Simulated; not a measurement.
# PBO4Na4Mg2Pb2, r2SCAN: a self-consistent calculation at fixed positions

Program: an electronic-structure code (development build), plane waves with its own PAW datasets. The cell is a stack of two films. It was generated, and needn't be a real material.

## Input

Lengths are in Å, energies in eV and positions fractional. Keys for the starting density, mixing and convergence are left out.

```yaml
crystal:
  lattice:
    - [4.479455, -0.063033, -0.065544]
    - [2.18372, 4.132877, -0.110057]
    - [-0.213787, -0.283708, 15.031052]
  atoms:
    - { symbol: P, position: [0.313445, 0.319585, 0.162171] }
    - { symbol: B, position: [0.643469, 0.728994, 0.118057] }
    - { symbol: O, position: [0.741429, 0.762547, 0.049851] }
    - { symbol: O, position: [0.527386, 0.439688, 0.117687] }
    - { symbol: O, position: [0.353323, 0.974347, 0.147104] }
    - { symbol: O, position: [0.927735, 0.612987, 0.175698] }
    - { symbol: Na, position: [0.556978, 0.870429, 0.516786] }
    - { symbol: Na, position: [0.219683, 0.530492, 0.898036] }
    - { symbol: Na, position: [0.55418, 0.836596, 0.771054] }
    - { symbol: Na, position: [0.192811, 0.527568, 0.401103] }
    - { symbol: Mg, position: [0.908386, 0.173893, 0.264533] }
    - { symbol: Mg, position: [0.830995, 0.231976, 0.642625] }
    - { symbol: Pb, position: [0.546698, 0.867835, 0.271264] }
    - { symbol: Pb, position: [0.209121, 0.502728, 0.64968] }
kpoints:
  mp_grid: { grid: [5, 4, 2], shift: [0.5, 0.0, 0.5] }
magnetization:
  spin_polarized: false
scf:
  occupations: { method: fermi_dirac, width: 0.0143 }
  lower_state_search: "off"
hamiltonian:
  pseudopotentials: { kind: paw }
  xc: r2scan
basis:
  ecutwfc: 500
```

## Result

- Free energy: -36831.3905 eV per cell, -2630.8136 eV per atom (its zero depends on the PAW datasets)
- Energy extrapolated to zero smearing: -36831.3890 eV per cell
- Valence electrons: 116
- k-points at the start of the run: 20
- Spin: not polarised

Electrons near each atom are the smooth valence density's integral over a sphere (radii in Å: P 1.39, B 1.15, O 0.95, Na 1.40, Mg 1.40, Pb 1.40). The spheres may overlap, only waves up to 11 Å⁻¹ are summed, and the values aren't ionic charges.

| Atom | Electrons |
|---|---|
| P 1 | 8.18 |
| B 2 | 6.77 |
| O 3 | 6.09 |
| O 4 | 6.00 |
| O 5 | 6.25 |
| O 6 | 6.07 |
| Na 7 | 8.27 |
| Na 8 | 8.13 |
| Na 9 | 8.28 |
| Na 10 | 8.27 |
| Mg 11 | 9.17 |
| Mg 12 | 9.17 |
| Pb 13 | 12.65 |
| Pb 14 | 12.33 |

Long-wave Fourier components of the smooth valence density, as its integral over the cell times exp(-iG·r), in electrons:

| h k l | d, Å | Re | Im |
|---|---|---|---|
| 0 0 1 | 15.018 | -3.68 | -16.6 |
| 0 0 2 | 7.509 | -23.1 | -25.1 |
| 0 0 3 | 5.006 | -0.38 | 8.64 |
| 0 1 0 | 4.161 | -8.95 | 13.6 |
| 0 1 -1 | 4.050 | -5.17 | 15.5 |
| 1 0 0 | 3.990 | -11.9 | -0.97 |
| 0 1 1 | 3.971 | -0.82 | -3.49 |
| 1 1 0 | 3.897 | -20.0 | 2.97 |
| 1 0 -1 | 3.864 | -9.77 | -0.42 |
| 1 0 1 | 3.848 | 3.12 | 4.50 |
| 1 1 -1 | 3.812 | 7.11 | -7.07 |
| 0 0 4 | 3.755 | -9.86 | 5.68 |
| 1 1 1 | 3.732 | -11.8 | 4.97 |
| 0 1 -2 | 3.700 | -2.04 | 4.43 |

This state isn't known to be the ground state.
